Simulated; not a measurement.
# Ge6Sn2, PBEsol: a self-consistent calculation at fixed positions

Program: an electronic-structure code (development build), plane waves with its own PAW datasets. The cell is a known structure type with other elements put in, at an estimated volume, with no exact symmetry. It was generated, and needn't be a real material.

## Input

Lengths are in Å, energies in eV and positions fractional. Keys for the starting density, mixing and convergence are left out.

```yaml
crystal:
  lattice:
    - [5.84769167, 0.00489782, -0.00452243]
    - [0.00385365, 4.63933589, 0.02644605]
    - [-0.00390403, 0.02901746, 5.04100553]
  atoms:
    - { symbol: Ge, position: [0.00131, 0.519469, 0.668141] }
    - { symbol: Ge, position: [0.465088, 0.974204, 0.318261] }
    - { symbol: Sn, position: [0.999153, 0.018028, 0.314154] }
    - { symbol: Sn, position: [0.475607, 0.490792, 0.665707] }
    - { symbol: Ge, position: [0.254771, 0.013125, 0.842104] }
    - { symbol: Ge, position: [0.765924, 0.993708, 0.858694] }
    - { symbol: Ge, position: [0.753377, 0.481739, 0.151796] }
    - { symbol: Ge, position: [0.245515, 0.497898, 0.155674] }
kpoints:
  mp_grid: { grid: [3, 4, 4], shift: [0.0, 0.0, 0.5] }
magnetization:
  spin_polarized: false
scf:
  occupations: { method: cold, width: 0.0488 }
  lower_state_search: "off"
hamiltonian:
  pseudopotentials: { kind: paw }
  xc: pbesol
basis:
  ecutwfc: 420
```

## Result

- Free energy: -37417.1054 eV per cell, -4677.1382 eV per atom (its zero depends on the PAW datasets)
- Energy extrapolated to zero smearing: -37417.1047 eV per cell
- Valence electrons: 112
- k-points at the start of the run: 24
- Spin: not polarised

Electrons near each atom are the smooth valence density's integral over a sphere (radii in Å: Ge 1.40, Sn 1.40). The spheres may overlap, only waves up to 11 Å⁻¹ are summed, and the values aren't ionic charges.

| Atom | Electrons |
|---|---|
| Ge 1 | 12.93 |
| Ge 2 | 12.97 |
| Sn 3 | 12.50 |
| Sn 4 | 12.41 |
| Ge 5 | 13.01 |
| Ge 6 | 12.94 |
| Ge 7 | 12.93 |
| Ge 8 | 13.02 |

Long-wave Fourier components of the smooth valence density, as its integral over the cell times exp(-iG·r), in electrons:

| h k l | d, Å | Re | Im |
|---|---|---|---|
| 1 0 0 | 5.848 | 1.92 | -4.60 |
| 0 0 1 | 5.041 | 6.81 | -1.49 |
| 0 1 0 | 4.639 | -0.08 | -0.53 |
| 1 0 -1 | 3.821 | 1.12 | 0.86 |
| 1 0 1 | 3.815 | 0.72 | 4.89 |
| 1 1 0 | 3.637 | -1.85 | -1.53 |
| 1 -1 0 | 3.631 | -2.04 | 0.20 |
| 0 1 1 | 3.433 | 1.53 | -2.26 |
| 0 1 -1 | 3.394 | 3.02 | -1.02 |
| 1 1 1 | 2.961 | -4.53 | -0.59 |
| 1 -1 -1 | 2.960 | 0.25 | -1.99 |
| 1 1 -1 | 2.938 | 7.18 | 2.62 |
| 1 -1 1 | 2.933 | 3.29 | 3.22 |
| 2 0 0 | 2.924 | -4.15 | 8.71 |

This state isn't known to be the ground state.
